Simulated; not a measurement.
# InBa2Cl6Na, r2SCAN: a self-consistent calculation at fixed positions

Program: an electronic-structure code (development build), plane waves with its own PAW datasets. The cell is a known structure type with other elements put in, at an estimated volume, with no exact symmetry. It was generated, and needn't be a real material.

## Input

Lengths are in Å, energies in eV and positions fractional. Keys for the starting density, mixing and convergence are left out.

```yaml
crystal:
  lattice:
    - [0.04293846, 5.22451994, 5.05974016]
    - [5.04301968, 0.06709272, 5.03558489]
    - [5.06691799, 5.22426399, 0.04319442]
  atoms:
    - { symbol: In, position: [0.510423, 0.485835, 0.513062] }
    - { symbol: Ba, position: [0.280731, 0.234749, 0.239724] }
    - { symbol: Ba, position: [0.746634, 0.7472, 0.753251] }
    - { symbol: Cl, position: [0.746821, 0.255697, 0.263108] }
    - { symbol: Cl, position: [0.262015, 0.734613, 0.24606] }
    - { symbol: Cl, position: [0.274677, 0.74395, 0.742038] }
    - { symbol: Cl, position: [0.71394, 0.283712, 0.740376] }
    - { symbol: Cl, position: [0.259391, 0.250996, 0.755207] }
    - { symbol: Cl, position: [0.736449, 0.739983, 0.260532] }
    - { symbol: Na, position: [0.016111, 0.012501, 0.980211] }
kpoints:
  mp_grid: { grid: [3, 3, 3], shift: [0.0, 0.5, 0.0] }
magnetization:
  spin_polarized: false
scf:
  occupations: { method: fermi_dirac }
  lower_state_search: "off"
hamiltonian:
  pseudopotentials: { kind: paw }
  xc: r2scan
basis:
  ecutwfc: 500
```

## Result

- Free energy: -25547.2847 eV per cell, -2554.7285 eV per atom (its zero depends on the PAW datasets)
- Energy extrapolated to zero smearing: -25547.1946 eV per cell
- Valence electrons: 84
- k-points at the start of the run: 14
- Spin: not polarised

Electrons near each atom are the smooth valence density's integral over a sphere (radii in Å: In 1.40, Ba 1.40, Cl 1.28, Na 1.40). The spheres may overlap, only waves up to 11 Å⁻¹ are summed, and the values aren't ionic charges.

| Atom | Electrons |
|---|---|
| In 1 | 11.90 |
| Ba 2 | 7.30 |
| Ba 3 | 7.29 |
| Cl 4 | 6.31 |
| Cl 5 | 6.26 |
| Cl 6 | 6.31 |
| Cl 7 | 6.38 |
| Cl 8 | 6.32 |
| Cl 9 | 6.31 |
| Na 10 | 8.49 |

Long-wave Fourier components of the smooth valence density, as its integral over the cell times exp(-iG·r), in electrons:

| h k l | d, Å | Re | Im |
|---|---|---|---|
| 1 1 1 | 5.926 | -3.89 | 0.13 |
| 1 0 0 | 5.860 | -8.04 | -0.13 |
| 0 0 1 | 5.860 | -3.43 | 1.83 |
| 0 1 0 | 5.824 | -4.90 | -1.38 |
| 1 0 1 | 5.190 | 16.8 | -3.17 |
| 0 1 1 | 5.033 | 16.7 | -0.81 |
| 1 1 0 | 5.026 | 16.6 | -1.78 |
| 1 1 2 | 3.637 | 16.1 | -1.12 |
| 2 1 1 | 3.634 | 16.0 | -5.59 |
| 1 -1 0 | 3.590 | 16.2 | -3.39 |
| 0 1 -1 | 3.587 | 15.9 | 0.66 |
| 1 2 1 | 3.563 | 15.7 | 0.33 |
| 1 0 -1 | 3.550 | 15.5 | -2.20 |
| 2 1 2 | 3.135 | -1.28 | 1.66 |

This state isn't known to be the ground state.
